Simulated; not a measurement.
# K3Au3Sb2, r2SCAN: a self-consistent calculation at fixed positions

Program: an electronic-structure code (development build), plane waves with its own PAW datasets. The cell matches entry 1510504 of the Crystallography Open Database, at 1.038 times its volume per atom.

## Input

Lengths are in Å, energies in eV and positions fractional. Keys for the starting density, mixing and convergence are left out.

```yaml
crystal:
  lattice:
    - [6.27557, 0.0, 0.0]
    - [-3.137785, 5.434807, 0.0]
    - [-3.137785, 1.811602, 7.263106]
  atoms:
    - { symbol: K, position: [0.5, 0.5, 0.5] }
    - { symbol: Au, position: [0.5, 0.0, 0.0] }
    - { symbol: Au, position: [0.0, 0.5, 0.0] }
    - { symbol: Au, position: [0.5, 0.5, 0.0] }
    - { symbol: Sb, position: [0.2423, 0.7577, 0.7269] }
    - { symbol: Sb, position: [0.7577, 0.2423, 0.2731] }
    - { symbol: K, position: [0.0807, 0.9193, 0.2421] }
    - { symbol: K, position: [0.9193, 0.0807, 0.7579] }
kpoints:
  mp_grid: { grid: [4, 4, 3], shift: [0.5, 0.5, 0.0] }
magnetization:
  spin_polarized: false
scf:
  occupations: { method: fermi_dirac }
  lower_state_search: "off"
hamiltonian:
  pseudopotentials: { kind: paw }
  xc: r2scan
basis:
  ecutwfc: 500
```

## Result

- Free energy: -57120.5952 eV per cell, -7140.0744 eV per atom (its zero depends on the PAW datasets)
- Energy extrapolated to zero smearing: -57120.5950 eV per cell
- Valence electrons: 114
- k-points at the start of the run: 16
- Spin: not polarised

Electrons near each atom are the smooth valence density's integral over a sphere (radii in Å: K 1.40, Au 1.40, Sb 1.40). The spheres may overlap, only waves up to 11 Å⁻¹ are summed, and the values aren't ionic charges.

| Atom | Electrons |
|---|---|
| K 1 | 7.79 |
| Au 2 | 17.85 |
| Au 3 | 17.85 |
| Au 4 | 17.85 |
| Sb 5 | 13.22 |
| Sb 6 | 13.22 |
| K 7 | 7.84 |
| K 8 | 7.84 |

Long-wave Fourier components of the smooth valence density, as its integral over the cell times exp(-iG·r), in electrons:

| h k l | d, Å | Re | Im |
|---|---|---|---|
| 0 0 1 | 7.263 | 41.3 | 0.00 |
| 1 0 0 | 5.273 | -9.59 | 0.00 |
| 1 -1 -1 | 5.273 | -9.59 | 0.00 |
| 0 1 0 | 5.273 | -9.59 | 0.00 |
| 1 0 -1 | 4.863 | -25.6 | 0.00 |
| 1 -1 0 | 4.863 | -25.6 | 0.00 |
| 0 1 1 | 4.863 | -25.6 | 0.00 |
| 0 1 -1 | 3.847 | 7.50 | 0.00 |
| 1 -1 -2 | 3.847 | 7.50 | 0.00 |
| 1 0 1 | 3.847 | 7.50 | 0.00 |
| 0 0 2 | 3.632 | 15.1 | 0.00 |
| 1 0 -2 | 3.400 | -22.8 | 0.00 |
| 0 1 2 | 3.400 | -22.8 | 0.00 |
| 1 -1 1 | 3.400 | -22.8 | 0.00 |

This state isn't known to be the ground state.
